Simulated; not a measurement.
# DyP, LDA +U with spin-orbit coupling: a self-consistent calculation at fixed positions

Program: an electronic-structure code (development build), plane waves with its own PAW datasets. The cell is a known structure type with other elements put in, at an estimated volume. It was generated, and needn't be a real material.

## Input

Lengths are in Å, energies in eV and positions fractional. Keys for the starting density, mixing and convergence are left out.

```yaml
crystal:
  lattice:
    - [0.0, 2.8750688, 2.8750688]
    - [2.8750688, 0.0, 2.8750688]
    - [2.8750688, 2.8750688, 0.0]
  atoms:
    - { symbol: Dy, position: [0.0, 0.0, 0.0] }
    - { symbol: P, position: [0.5, 0.5, 0.5] }
kpoints:
  mp_grid: { grid: [5, 5, 5], shift: [0.0, 0.0, 0.0] }
magnetization:
  noncollinear: true
  spin_orbit: true
scf:
  occupations: { method: fermi_dirac, width: 0.0151 }
hamiltonian:
  pseudopotentials: { kind: paw_fr }
  xc: lda
  hubbard:
    projectors: all-electron-ortho-atomic
    sites: [{ species: Dy, l: f, u_eff: 6.88 }]
basis:
  ecutwfc: 420
```

## Result

- Free energy: -11126.6018 eV per cell, -5563.3009 eV per atom (its zero depends on the PAW datasets)
- Energy extrapolated to zero smearing: -11126.5998 eV per cell
- Valence electrons: 25
- k-points at the start of the run: 63 (the crystal's symmetry wasn't imposed)
- Spin: spinor wavefunctions, with every site's spin moment under 0.01 μB

Electrons near each atom are the smooth valence density's integral over a sphere (radii in Å: Dy 1.40, P 1.39). The spheres may overlap, only waves up to 11 Å⁻¹ are summed, and the values aren't ionic charges.

| Atom | Electrons |
|---|---|
| Dy 1 | 17.94 |
| P 2 | 4.44 |

Eigenvalues of the Hubbard occupation matrices (spin and orbital together):

- Dy 1 4f: 0.00 0.00 0.00 0.00 0.86 0.86 0.99 0.99 0.99 0.99 0.99 0.99 1.00 1.00

Long-wave Fourier components of the smooth valence density, as its integral over the cell times exp(-iG·r), in electrons:

| h k l | d, Å | Re | Im |
|---|---|---|---|
| 0 0 1 | 3.320 | 11.4 | 0.00 |
| 0 1 0 | 3.320 | 11.4 | 0.00 |
| 1 0 0 | 3.320 | 11.4 | 0.00 |
| 1 1 1 | 3.320 | 11.4 | 0.00 |
| 0 1 1 | 2.875 | 14.0 | 0.00 |
| 1 0 1 | 2.875 | 14.0 | 0.00 |
| 1 1 0 | 2.875 | 13.9 | 0.00 |
| 1 2 1 | 2.033 | 9.22 | 0.00 |
| 2 1 1 | 2.033 | 9.22 | 0.00 |
| 0 1 -1 | 2.033 | 9.22 | 0.00 |
| 1 0 -1 | 2.033 | 9.22 | 0.00 |
| 1 1 2 | 2.033 | 9.23 | 0.00 |
| 1 -1 0 | 2.033 | 9.23 | 0.00 |
| 1 1 -1 | 1.734 | 7.19 | 0.00 |

A later search on this cell and these settings reached a lower state, so the state above isn't the ground state. An open f shell has many self-consistent states, and a run often ends in a higher one.
